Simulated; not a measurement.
# O6Co2Ba2, PBE: a self-consistent calculation at fixed positions

Program: an electronic-structure code (development build), plane waves with its own PAW datasets. The cell is strained, with displaced atoms. It was generated, and needn't be a real material.

## Input

Lengths are in Å, energies in eV and positions fractional. Keys for the starting density, mixing and convergence are left out.

```yaml
crystal:
  lattice:
    - [2.98969, 5.288084, -0.054283]
    - [-2.678681, 5.108523, 0.110217]
    - [-0.138477, 0.027185, 4.740482]
  atoms:
    - { symbol: O, position: [0.308736, 0.841243, 0.48506] }
    - { symbol: O, position: [0.847266, 0.853062, 0.507245] }
    - { symbol: O, position: [0.822401, 0.310218, 0.467322] }
    - { symbol: Co, position: [0.031817, 0.989056, 0.259652] }
    - { symbol: Co, position: [0.012798, 0.028179, 0.73295] }
    - { symbol: Ba, position: [0.329002, 0.329789, 0.489136] }
    - { symbol: Ba, position: [0.666974, 0.702712, 0.035885] }
    - { symbol: O, position: [0.714493, 0.158639, 0.023282] }
    - { symbol: O, position: [0.13436, 0.130949, 0.013307] }
    - { symbol: O, position: [0.146308, 0.70669, 0.992122] }
kpoints:
  mp_grid: { grid: [4, 4, 4], shift: [0.0, 0.5, 0.0] }
magnetization:
  spin_polarized: false
scf:
  occupations: { method: gaussian, width: 0.1306 }
  lower_state_search: "off"
hamiltonian:
  pseudopotentials: { kind: paw }
  xc: pbe
basis:
  ecutwfc: 420
```

## Result

- Free energy: -25557.2537 eV per cell, -2555.7254 eV per atom (its zero depends on the PAW datasets)
- Energy extrapolated to zero smearing: -25557.1875 eV per cell
- Valence electrons: 90
- k-points at the start of the run: 32
- Spin: not polarised

Electrons near each atom are the smooth valence density's integral over a sphere (radii in Å: O 0.95, Co 1.39, Ba 1.40). The spheres may overlap, only waves up to 11 Å⁻¹ are summed, and the values aren't ionic charges.

| Atom | Electrons |
|---|---|
| O 1 | 5.69 |
| O 2 | 5.56 |
| O 3 | 5.62 |
| Co 4 | 18.74 |
| Co 5 | 17.98 |
| Ba 6 | 7.34 |
| Ba 7 | 7.36 |
| O 8 | 5.56 |
| O 9 | 5.77 |
| O 10 | 5.58 |

Long-wave Fourier components of the smooth valence density, as its integral over the cell times exp(-iG·r), in electrons:

| h k l | d, Å | Re | Im |
|---|---|---|---|
| 1 1 0 | 5.190 | 33.2 | -5.39 |
| 1 0 0 | 5.099 | 32.5 | -2.94 |
| 0 1 0 | 4.840 | 33.7 | -0.47 |
| 0 0 1 | 4.734 | -2.55 | -4.18 |
| 1 0 -1 | 3.552 | -0.24 | 0.70 |
| 1 1 1 | 3.522 | -1.67 | -1.88 |
| 0 1 1 | 3.485 | 1.47 | 1.38 |
| 1 1 -1 | 3.474 | -1.16 | -0.14 |
| 1 0 1 | 3.392 | -0.48 | 1.78 |
| 0 1 -1 | 3.292 | -2.62 | 1.44 |
| 2 1 0 | 3.036 | 22.9 | -7.60 |
| 1 2 0 | 2.873 | 21.9 | -8.81 |
| 1 -1 0 | 2.827 | 21.6 | -1.94 |
| 2 2 0 | 2.595 | 9.72 | -9.96 |

This state isn't known to be the ground state.
